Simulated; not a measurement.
# LaNiSi, a composed functional: a self-consistent calculation at fixed positions

Program: an electronic-structure code (development build), plane waves with its own PAW datasets. The cell is a crystal's, with a point defect. It was generated, and needn't be a real material.

## Input

Lengths are in Å, energies in eV and positions fractional. Keys for the starting density, mixing and convergence are left out.

```yaml
crystal:
  lattice:
    - [4.014153, -0.008451, 0.040027]
    - [-2.014395, 3.500276, -0.011906]
    - [-1.959591, 1.18125, 4.989455]
  atoms:
    - { symbol: La, position: [0.05489, 0.040632, 0.980491] }
    - { symbol: Ni, position: [0.135328, 0.792995, 0.538245] }
    - { symbol: Si, position: [0.575477, 0.509258, 0.493693] }
kpoints:
  mp_grid: { grid: [5, 5, 4], shift: [0.5, 0.0, 0.0] }
magnetization:
  spin_polarized: false
scf:
  occupations: { method: gaussian, width: 0.0128 }
  lower_state_search: "off"
hamiltonian:
  pseudopotentials: { kind: paw }
  xc: { exchange: { rpw86: 0.82, slater: 0.18 }, correlation: lyp }
basis:
  ecutwfc: 420
```

## Result

- Free energy: -12732.7807 eV per cell, -4244.2602 eV per atom (its zero depends on the PAW datasets)
- Energy extrapolated to zero smearing: -12732.7805 eV per cell
- Valence electrons: 33
- k-points at the start of the run: 51
- Spin: not polarised

Electrons near each atom are the smooth valence density's integral over a sphere (radii in Å: La 1.40, Ni 1.38, Si 1.40). The spheres may overlap, only waves up to 11 Å⁻¹ are summed, and the values aren't ionic charges.

| Atom | Electrons |
|---|---|
| La 1 | 8.19 |
| Ni 2 | 17.98 |
| Si 3 | 3.86 |

Long-wave Fourier components of the smooth valence density, as its integral over the cell times exp(-iG·r), in electrons:

| h k l | d, Å | Re | Im |
|---|---|---|---|
| 0 0 1 | 5.006 | -11.2 | 4.66 |
| 0 1 0 | 3.401 | 6.99 | 12.8 |
| 1 0 0 | 3.400 | 12.8 | -11.8 |
| 1 -1 -1 | 3.386 | 8.12 | 13.3 |
| 1 -1 0 | 3.181 | -2.08 | -12.7 |
| 0 1 1 | 3.175 | -1.16 | -12.8 |
| 1 0 -1 | 3.130 | -6.58 | 5.35 |
| 1 0 1 | 2.575 | -2.44 | 10.1 |
| 0 1 -1 | 2.553 | 2.92 | -13.5 |
| 1 -1 -2 | 2.536 | 1.98 | -13.5 |
| 0 0 2 | 2.503 | 14.0 | -4.91 |
| 1 -1 1 | 2.293 | 10.5 | 8.13 |
| 0 1 2 | 2.284 | 9.88 | 8.48 |
| 1 0 -2 | 2.251 | 12.3 | -5.18 |

This state isn't known to be the ground state.
